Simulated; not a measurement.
# LaSi2Co2, PBE: a self-consistent calculation at fixed positions

Program: an electronic-structure code (development build), plane waves with its own PAW datasets. The cell is strained, with displaced atoms. It was generated, and needn't be a real material.

## Input

Lengths are in Å, energies in eV and positions fractional. Keys for the starting density, mixing and convergence are left out.

```yaml
crystal:
  lattice:
    - [0.011633, 4.03916, -0.008588]
    - [4.238971, 0.011633, 0.029322]
    - [2.088522, 2.036169, -4.915086]
  atoms:
    - { symbol: La, position: [0.965042, 0.03135, 0.020311] }
    - { symbol: Si, position: [0.355443, 0.408303, 0.227613] }
    - { symbol: Si, position: [0.590491, 0.640429, 0.769399] }
    - { symbol: Co, position: [0.753227, 0.290894, 0.500445] }
    - { symbol: Co, position: [0.278871, 0.733515, 0.497528] }
kpoints:
  mp_grid: { grid: [5, 5, 4], shift: [0.0, 0.5, 0.0] }
magnetization:
  spin_polarized: false
scf:
  occupations: { method: fermi_dirac }
  lower_state_search: "off"
hamiltonian:
  pseudopotentials: { kind: paw }
  xc: pbe
basis:
  ecutwfc: 420
```

## Result

- Free energy: -17776.5789 eV per cell, -3555.3158 eV per atom (its zero depends on the PAW datasets)
- Energy extrapolated to zero smearing: -17776.5016 eV per cell
- Valence electrons: 53
- k-points at the start of the run: 51
- Spin: not polarised

Electrons near each atom are the smooth valence density's integral over a sphere (radii in Å: La 1.40, Si 1.40, Co 1.39). The spheres may overlap, only waves up to 11 Å⁻¹ are summed, and the values aren't ionic charges.

| Atom | Electrons |
|---|---|
| La 1 | 8.30 |
| Si 2 | 3.71 |
| Si 3 | 3.69 |
| Co 4 | 16.69 |
| Co 5 | 16.72 |

Long-wave Fourier components of the smooth valence density, as its integral over the cell times exp(-iG·r), in electrons:

| h k l | d, Å | Re | Im |
|---|---|---|---|
| 0 0 1 | 4.925 | -22.3 | -1.13 |
| 0 1 0 | 3.914 | -2.18 | -0.33 |
| 0 1 1 | 3.873 | 7.95 | -1.82 |
| 1 0 1 | 3.743 | 4.84 | -0.17 |
| 1 0 0 | 3.731 | 0.57 | 0.98 |
| 1 1 1 | 2.932 | -18.6 | 3.92 |
| 1 -1 0 | 2.916 | -18.7 | 2.80 |
| 0 1 -1 | 2.614 | 7.75 | -0.68 |
| 0 1 2 | 2.578 | -1.23 | -1.10 |
| 1 0 2 | 2.553 | 2.04 | 0.17 |
| 1 0 -1 | 2.542 | 5.35 | 0.88 |
| 1 1 0 | 2.527 | 25.3 | -3.97 |
| 1 -1 1 | 2.523 | 24.9 | 0.43 |
| 1 1 2 | 2.512 | 25.1 | -4.34 |

This state isn't known to be the ground state.
